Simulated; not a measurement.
# Ti4O12Ba4, PBEsol +U: a self-consistent calculation at fixed positions

Program: an electronic-structure code (development build), plane waves with its own PAW datasets. The cell is a crystal's, with a point defect. It was generated, and needn't be a real material.

## Input

Lengths are in Å, energies in eV and positions fractional. Keys for the starting density, mixing and convergence are left out.

```yaml
crystal:
  lattice:
    - [3.98051782, 3.98051782, 0.0]
    - [-3.98051782, 3.98051782, 0.0]
    - [0.0, 0.0, 7.96103565]
  atoms:
    - { symbol: Ti, position: [0.0, 0.0, 0.0] }
    - { symbol: Ti, position: [0.0, 0.0, 0.5] }
    - { symbol: Ti, position: [0.5, 0.5, 0.0] }
    - { symbol: Ti, position: [0.5, 0.5, 0.5] }
    - { symbol: O, position: [0.26570399, 0.73429601, 0.0] }
    - { symbol: O, position: [0.25, 0.75, 0.5] }
    - { symbol: O, position: [0.73429601, 0.26570399, 0.0] }
    - { symbol: O, position: [0.75, 0.25, 0.5] }
    - { symbol: O, position: [0.26570399, 0.26570399, 0.0] }
    - { symbol: O, position: [0.25, 0.25, 0.5] }
    - { symbol: O, position: [0.73429601, 0.73429601, 0.0] }
    - { symbol: O, position: [0.75, 0.75, 0.5] }
    - { symbol: O, position: [0.0, 0.0, 0.26570399] }
    - { symbol: O, position: [0.0, 0.0, 0.73429601] }
    - { symbol: O, position: [0.5, 0.5, 0.25] }
    - { symbol: O, position: [0.5, 0.5, 0.75] }
    - { symbol: Ba, position: [0.5, 0.0, 0.25] }
    - { symbol: Ba, position: [0.5, 0.0, 0.75] }
    - { symbol: Ba, position: [0.0, 0.5, 0.25] }
    - { symbol: Ba, position: [0.0, 0.5, 0.75] }
kpoints:
  mp_grid: { grid: [3, 3, 3], shift: [0.0, 0.0, 0.5] }
magnetization:
  spin_polarized: true
  initial_magnetization: 1.0
scf:
  occupations: { method: gaussian, width: 0.049 }
hamiltonian:
  pseudopotentials: { kind: paw }
  xc: pbesol
  hubbard:
    projectors: all-electron-ortho-atomic
    sites: [{ species: Ti, l: d, u_eff: 5.64 }]
basis:
  ecutwfc: 420
total_charge: -1
```

## Result

- Free energy: -40077.2552 eV per cell, -2003.8628 eV per atom (its zero depends on the PAW datasets)
- Energy extrapolated to zero smearing: -40077.2552 eV per cell
- Valence electrons: 161
- k-points at the start of the run: 14 (the crystal's symmetry wasn't imposed)
- Spin: collinear
- Total spin moment of the cell: about 0.9 μB

Electrons near each atom are the smooth valence density's integral over a sphere (radii in Å: Ti 1.40, O 0.95, Ba 1.40). The spheres may overlap, only waves up to 11 Å⁻¹ are summed, and the values aren't ionic charges. The spin moments are the program's own, from other spheres that don't overlap.

| Atom | Electrons | Spin moment, μB |
|---|---|---|
| Ti 1 | 11.11 | 0.73 |
| Ti 2 | 12.13 | 0.01 |
| Ti 3 | 12.55 | 0.01 |
| Ti 4 | 11.71 | 0.01 |
| O 5 | 5.76 | -0.01 |
| O 6 | 5.74 | 0.00 |
| O 7 | 5.76 | -0.01 |
| O 8 | 5.74 | 0.00 |
| O 9 | 5.76 | -0.01 |
| O 10 | 5.74 | 0.00 |
| O 11 | 5.76 | -0.01 |
| O 12 | 5.74 | 0.00 |
| O 13 | 5.76 | -0.01 |
| O 14 | 5.76 | -0.01 |
| O 15 | 5.74 | 0.00 |
| O 16 | 5.74 | 0.00 |
| Ba 17 | 7.48 | 0.00 |
| Ba 18 | 7.48 | 0.00 |
| Ba 19 | 7.48 | 0.00 |
| Ba 20 | 7.48 | 0.00 |

Long-wave Fourier components of the smooth valence density, as its integral over the cell times exp(-iG·r), in electrons:

| h k l | d, Å | Re | Im |
|---|---|---|---|
| 0 0 1 | 7.961 | -1.08 | 0.00 |
| 0 1 0 | 5.629 | -2.18 | 0.00 |
| 1 0 0 | 5.629 | -2.22 | 0.00 |
| 0 1 1 | 4.596 | -3.18 | 0.00 |
| 0 1 -1 | 4.596 | -3.18 | 0.00 |
| 1 0 1 | 4.596 | -3.21 | 0.00 |
| 1 0 -1 | 4.596 | -3.21 | 0.00 |
| 0 0 2 | 3.981 | 34.1 | 0.00 |
| 1 1 0 | 3.981 | 34.1 | 0.00 |
| 1 -1 0 | 3.981 | 34.1 | 0.00 |
| 1 1 1 | 3.560 | -0.69 | 0.00 |
| 1 1 -1 | 3.560 | -0.69 | 0.00 |
| 1 -1 1 | 3.560 | -0.69 | 0.00 |
| 1 -1 -1 | 3.560 | -0.69 | 0.00 |

This state isn't known to be the ground state.
